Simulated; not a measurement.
# SbAu, a composed functional: a self-consistent calculation at fixed positions

Program: an electronic-structure code (development build), plane waves with its own PAW datasets. The system is an isolated atom, molecule or cluster in a periodic box.

## Input

Lengths are in Å, energies in eV and positions fractional. Keys for the starting density, mixing and convergence are left out.

```yaml
crystal:
  lattice:
    - [13.560559, 0.0, 0.0]
    - [0.0, 11.46785, 0.0]
    - [0.0, 0.0, 12.214342]
  atoms:
    - { symbol: Sb, position: [0.359545, 0.93041, 0.395673] }
    - { symbol: Au, position: [0.223796, 0.861065, 0.254711] }
kpoints:
  mp_grid: { grid: [1, 1, 1], shift: [0.0, 0.0, 0.0] }
magnetization:
  spin_polarized: false
scf:
  occupations: { method: cold, width: 0.0336 }
  lower_state_search: "off"
hamiltonian:
  pseudopotentials: { kind: paw }
  xc: { exchange: { rpbe: 0.58, b88: 0.42 }, correlation: lyp }
basis:
  ecutwfc: 420
```

## Result

- Free energy: -19652.1920 eV per cell, -9826.0960 eV per atom (its zero depends on the PAW datasets)
- Energy extrapolated to zero smearing: -19652.1846 eV per cell
- Valence electrons: 34
- k-points at the start of the run: 1
- Spin: not polarised

Electrons near each atom are the smooth valence density's integral over a sphere (radii in Å: Sb 1.40, Au 1.40). The spheres may overlap, only waves up to 11 Å⁻¹ are summed, and the values aren't ionic charges.

| Atom | Electrons |
|---|---|
| Sb 1 | 12.85 |
| Au 2 | 17.66 |

Long-wave Fourier components of the smooth valence density, as its integral over the cell times exp(-iG·r), in electrons:

| h k l | d, Å | Re | Im |
|---|---|---|---|
| 1 0 0 | 13.561 | -6.16 | -29.5 |
| 0 0 1 | 12.214 | -11.9 | -27.2 |
| 0 1 0 | 11.468 | 24.7 | 20.1 |
| 1 0 1 | 9.076 | -17.4 | 11.5 |
| 1 0 -1 | 9.076 | 31.1 | 6.58 |
| 1 1 0 | 8.757 | 12.0 | -22.5 |
| 1 -1 0 | 8.757 | -24.1 | -19.5 |
| 0 1 1 | 8.360 | 6.96 | -24.0 |
| 0 1 -1 | 8.360 | -27.3 | 13.9 |
| 1 1 1 | 7.117 | -14.6 | -2.44 |
| 1 1 -1 | 7.117 | 18.8 | 23.3 |
| 1 -1 1 | 7.117 | -6.78 | 23.5 |
| 1 -1 -1 | 7.117 | 26.4 | -13.6 |
| 2 0 0 | 6.780 | -18.8 | 7.41 |

This state isn't known to be the ground state.
